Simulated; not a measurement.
# Cs3VF6, PBEsol: a self-consistent calculation at fixed positions

Program: an electronic-structure code (development build), plane waves with its own PAW datasets. The cell is a known structure type with other elements put in, at an estimated volume. It was generated, and needn't be a real material.

## Input

Lengths are in Å, energies in eV and positions fractional. Keys for the starting density, mixing and convergence are left out.

```yaml
crystal:
  lattice:
    - [0.0, 4.65922935, 4.65922935]
    - [4.65922935, 0.0, 4.65922935]
    - [4.65922935, 4.65922935, 0.0]
  atoms:
    - { symbol: Cs, position: [0.75, 0.75, 0.75] }
    - { symbol: Cs, position: [0.25, 0.25, 0.25] }
    - { symbol: Cs, position: [0.0, 0.0, 0.0] }
    - { symbol: V, position: [0.5, 0.5, 0.5] }
    - { symbol: F, position: [0.2965, 0.7035, 0.7035] }
    - { symbol: F, position: [0.7035, 0.2965, 0.7035] }
    - { symbol: F, position: [0.7035, 0.2965, 0.2965] }
    - { symbol: F, position: [0.2965, 0.7035, 0.2965] }
    - { symbol: F, position: [0.7035, 0.7035, 0.2965] }
    - { symbol: F, position: [0.2965, 0.2965, 0.7035] }
kpoints:
  mp_grid: { grid: [4, 4, 4], shift: [0.0, 0.0, 0.0] }
magnetization:
  spin_polarized: false
scf:
  occupations: { method: fermi_dirac }
  lower_state_search: "off"
hamiltonian:
  pseudopotentials: { kind: paw }
  xc: pbesol
basis:
  ecutwfc: 420
```

## Result

- Free energy: -24456.3253 eV per cell, -2445.6325 eV per atom (its zero depends on the PAW datasets)
- Energy extrapolated to zero smearing: -24456.1403 eV per cell
- Valence electrons: 82
- k-points at the start of the run: 8
- Spin: not polarised

Electrons near each atom are the smooth valence density's integral over a sphere (radii in Å: Cs 1.40, V 1.40, F 0.96). The spheres may overlap, only waves up to 11 Å⁻¹ are summed, and the values aren't ionic charges.

| Atom | Electrons |
|---|---|
| Cs 1 | 6.68 |
| Cs 2 | 6.68 |
| Cs 3 | 6.74 |
| V 4 | 13.49 |
| F 5 | 6.71 |
| F 6 | 6.71 |
| F 7 | 6.71 |
| F 8 | 6.71 |
| F 9 | 6.71 |
| F 10 | 6.71 |

Long-wave Fourier components of the smooth valence density, as its integral over the cell times exp(-iG·r), in electrons:

| h k l | d, Å | Re | Im |
|---|---|---|---|
| 0 0 1 | 5.380 | -16.1 | 0.00 |
| 0 1 0 | 5.380 | -16.1 | 0.00 |
| 1 0 0 | 5.380 | -16.1 | 0.00 |
| 1 1 1 | 5.380 | -16.1 | 0.00 |
| 0 1 1 | 4.659 | 20.0 | 0.00 |
| 1 0 1 | 4.659 | 20.0 | 0.00 |
| 1 1 0 | 4.659 | 20.0 | 0.00 |
| 0 1 -1 | 3.295 | 11.7 | 0.00 |
| 1 0 -1 | 3.295 | 11.7 | 0.00 |
| 1 1 2 | 3.295 | 11.7 | 0.00 |
| 1 2 1 | 3.295 | 11.7 | 0.00 |
| 1 -1 0 | 3.295 | 11.7 | 0.00 |
| 2 1 1 | 3.295 | 11.7 | 0.00 |
| 0 1 2 | 2.810 | -3.19 | 0.00 |

This state isn't known to be the ground state.
